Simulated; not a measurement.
# Si2CeCo2, PBE: a self-consistent calculation at fixed positions

Program: an electronic-structure code (development build), plane waves with its own PAW datasets. The cell matches entry 1540263 of the Crystallography Open Database, at 0.973 times its volume per atom.

## Input

Lengths are in Å, energies in eV and positions fractional. Keys for the starting density, mixing and convergence are left out.

```yaml
crystal:
  lattice:
    - [-1.96169357, 1.96169357, 4.84478866]
    - [1.96169357, -1.96169357, 4.84478866]
    - [1.96169357, 1.96169357, -4.84478866]
  atoms:
    - { symbol: Si, position: [0.377, 0.377, 0.0], spin: 0.0 }
    - { symbol: Si, position: [0.623, 0.623, 0.0], spin: 0.0 }
    - { symbol: Ce, position: [0.0, 0.0, 0.0], spin: 1.0 }
    - { symbol: Co, position: [0.75, 0.25, 0.5], spin: 3.0 }
    - { symbol: Co, position: [0.25, 0.75, 0.5], spin: 3.0 }
kpoints:
  mp_grid: { grid: [5, 5, 6], shift: [0.5, 0.5, 0.5] }
magnetization:
  spin_polarized: true
scf:
  occupations: { method: fermi_dirac }
hamiltonian:
  pseudopotentials: { kind: paw }
  xc: pbe
basis:
  ecutwfc: 420
```

## Result

- Free energy: -18103.3432 eV per cell, -3620.6686 eV per atom (its zero depends on the PAW datasets)
- Energy extrapolated to zero smearing: -18103.2454 eV per cell
- Valence electrons: 54
- k-points at the start of the run: 45
- Spin: collinear, with every site's spin moment under 0.01 μB

Electrons near each atom are the smooth valence density's integral over a sphere (radii in Å: Si 1.40, Ce 1.40, Co 1.39). The spheres may overlap, only waves up to 11 Å⁻¹ are summed, and the values aren't ionic charges.

| Atom | Electrons |
|---|---|
| Si 1 | 3.86 |
| Si 2 | 3.86 |
| Ce 3 | 9.46 |
| Co 4 | 17.05 |
| Co 5 | 17.05 |

Long-wave Fourier components of the smooth valence density, as its integral over the cell times exp(-iG·r), in electrons:

| h k l | d, Å | Re | Im |
|---|---|---|---|
| 1 1 -1 | 4.845 | -21.8 | 0.00 |
| 0 1 0 | 3.637 | 3.63 | 0.00 |
| 0 1 -1 | 3.637 | 3.63 | 0.00 |
| 1 0 0 | 3.637 | 3.63 | 0.00 |
| 1 0 -1 | 3.637 | 3.63 | 0.00 |
| 0 0 1 | 2.774 | -18.6 | 0.00 |
| 1 -1 0 | 2.774 | -18.6 | 0.00 |
| 1 2 -2 | 2.494 | 3.81 | 0.00 |
| 1 2 -1 | 2.494 | 3.81 | 0.00 |
| 2 1 -2 | 2.494 | 3.81 | 0.00 |
| 2 1 -1 | 2.494 | 3.81 | 0.00 |
| 2 2 -2 | 2.422 | 23.9 | 0.00 |
| 0 2 -1 | 2.408 | 24.8 | 0.00 |
| 1 1 0 | 2.408 | 24.8 | 0.00 |

This state isn't known to be the ground state. An open f shell has many self-consistent states, and a run often ends in a higher one.
